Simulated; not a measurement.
# Tb2O4, PBE +U: a self-consistent calculation at fixed positions

Program: an electronic-structure code (development build), plane waves with its own PAW datasets. The cell is a known structure type with other elements put in, at an estimated volume. It was generated, and needn't be a real material.

## Input

Lengths are in Å, energies in eV and positions fractional. Keys for the starting density, mixing and convergence are left out.

```yaml
crystal:
  lattice:
    - [2.53489248, 2.53489248, 0.0]
    - [-2.53489248, 2.53489248, 0.0]
    - [0.0, 0.0, 5.06978496]
  atoms:
    - { symbol: Tb, position: [0.0, 0.0, 0.0], spin: 7.0 }
    - { symbol: Tb, position: [0.5, 0.5, 0.5], spin: 7.0 }
    - { symbol: O, position: [0.5, 0.0, 0.25] }
    - { symbol: O, position: [0.0, 0.5, 0.75] }
    - { symbol: O, position: [0.5, 0.0, 0.75] }
    - { symbol: O, position: [0.0, 0.5, 0.25] }
kpoints:
  mp_grid: { grid: [5, 5, 4], shift: [0.5, 0.5, 0.5] }
magnetization:
  spin_polarized: true
scf:
  occupations: { method: fermi_dirac, width: 0.03 }
  lower_state_search: full
hamiltonian:
  pseudopotentials: { kind: paw }
  xc: pbe
  hubbard:
    projectors: all-electron-ortho-atomic
    sites: [{ species: Tb, l: f, u_eff: 2.54 }]
basis:
  ecutwfc: 420
```

## Result

- Free energy: -22162.9745 eV per cell, -3693.8291 eV per atom (its zero depends on the PAW datasets)
- Energy extrapolated to zero smearing: -22162.9745 eV per cell
- Valence electrons: 62
- k-points at the start of the run: 50 (the crystal's symmetry wasn't imposed)
- Spin: collinear
- Total spin moment of the cell: about 0.0 μB

Electrons near each atom are the smooth valence density's integral over a sphere (radii in Å: Tb 1.40, O 0.95). The spheres may overlap, only waves up to 11 Å⁻¹ are summed, and the values aren't ionic charges. The spin moments are the program's own, from other spheres that don't overlap.

| Atom | Electrons | Spin moment, μB |
|---|---|---|
| Tb 1 | 17.20 | -6.35 |
| Tb 2 | 17.20 | 6.35 |
| O 3 | 5.80 | 0.00 |
| O 4 | 5.80 | 0.00 |
| O 5 | 5.80 | 0.00 |
| O 6 | 5.80 | 0.00 |

Long-wave Fourier components of the smooth valence density, as its integral over the cell times exp(-iG·r), in electrons:

| h k l | d, Å | Re | Im |
|---|---|---|---|
| 0 1 1 | 2.927 | 22.4 | 0.00 |
| 0 1 -1 | 2.927 | 22.4 | 0.00 |
| 1 0 1 | 2.927 | 22.4 | 0.00 |
| 1 0 -1 | 2.927 | 22.4 | 0.00 |
| 0 0 2 | 2.535 | 3.60 | 0.00 |
| 1 1 0 | 2.535 | 3.60 | 0.00 |
| 1 -1 0 | 2.535 | 3.60 | 0.00 |
| 0 2 0 | 1.792 | 22.9 | 0.00 |
| 1 1 2 | 1.792 | 22.9 | 0.00 |
| 1 1 -2 | 1.792 | 22.9 | 0.00 |
| 1 -1 2 | 1.792 | 22.9 | 0.00 |
| 1 -1 -2 | 1.792 | 22.9 | 0.00 |
| 2 0 0 | 1.792 | 22.9 | 0.00 |
| 0 1 3 | 1.529 | 9.30 | 0.00 |

This state isn't known to be the ground state. An open f shell has many self-consistent states, and a run often ends in a higher one.
